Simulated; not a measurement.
# Sr2InTaO6, PBE: a self-consistent calculation at fixed positions

Program: an electronic-structure code (development build), plane waves with its own PAW datasets. The cell is strained, with displaced atoms. It was generated, and needn't be a real material.

## Input

Lengths are in Å, energies in eV and positions fractional. Keys for the starting density, mixing and convergence are left out.

```yaml
crystal:
  lattice:
    - [-3.033465, 2.967636, 4.232474]
    - [2.84693, -2.877277, 4.045627]
    - [3.014388, 2.858198, -4.168517]
  atoms:
    - { symbol: Sr, position: [0.278093, 0.727608, 0.536734] }
    - { symbol: Sr, position: [0.777727, 0.291563, 0.500145] }
    - { symbol: In, position: [0.003719, 0.994854, 0.996668] }
    - { symbol: Ta, position: [0.554206, 0.525296, 0.055724] }
    - { symbol: O, position: [0.228154, 0.288779, 0.001089] }
    - { symbol: O, position: [0.784611, 0.713013, 0.96992] }
    - { symbol: O, position: [0.2152, 0.232507, 0.56728] }
    - { symbol: O, position: [0.299906, 0.761489, 0.958907] }
    - { symbol: O, position: [0.792972, 0.785628, 0.505109] }
    - { symbol: O, position: [0.692921, 0.17618, 0.962202] }
kpoints:
  mp_grid: { grid: [4, 4, 5], shift: [0.0, 0.0, 0.5] }
magnetization:
  spin_polarized: false
scf:
  occupations: { method: fermi_dirac }
  lower_state_search: "off"
hamiltonian:
  pseudopotentials: { kind: paw }
  xc: pbe
basis:
  ecutwfc: 420
```

## Result

- Free energy: -26032.0686 eV per cell, -2603.2069 eV per atom (its zero depends on the PAW datasets)
- Energy extrapolated to zero smearing: -26032.0686 eV per cell
- Valence electrons: 82
- k-points at the start of the run: 42
- Spin: not polarised

Electrons near each atom are the smooth valence density's integral over a sphere (radii in Å: Sr 1.40, In 1.40, Ta 1.40, O 0.95). The spheres may overlap, only waves up to 11 Å⁻¹ are summed, and the values aren't ionic charges.

| Atom | Electrons |
|---|---|
| Sr 1 | 8.09 |
| Sr 2 | 8.05 |
| In 3 | 11.87 |
| Ta 4 | 11.55 |
| O 5 | 5.64 |
| O 6 | 5.72 |
| O 7 | 5.64 |
| O 8 | 5.69 |
| O 9 | 5.80 |
| O 10 | 5.70 |

Long-wave Fourier components of the smooth valence density, as the integral over the cell of the density times exp(-iG·r), in electrons:

| h k l | d, Å | Re | Im |
|---|---|---|---|
| 1 0 -1 | 4.881 | -6.27 | -0.84 |
| 1 0 0 | 4.812 | 2.15 | 2.45 |
| 0 1 -1 | 4.714 | 2.80 | -1.97 |
| 0 1 0 | 4.685 | 0.14 | 2.29 |
| 1 -1 0 | 4.142 | 15.2 | 1.20 |
| 1 1 -1 | 4.136 | 12.5 | 2.54 |
| 0 0 1 | 4.118 | 15.5 | 4.60 |
| 2 0 -1 | 2.996 | 14.5 | -0.69 |
| 1 1 -2 | 2.940 | 14.3 | -1.32 |
| 1 -1 -1 | 2.929 | 13.6 | 1.02 |
| 1 -1 1 | 2.912 | 11.8 | -3.86 |
| 1 1 0 | 2.896 | 11.3 | -2.32 |
| 0 2 -1 | 2.861 | 12.9 | 1.07 |
| 2 1 -2 | 2.537 | -10.9 | -0.25 |

This state isn't known to be the ground state.
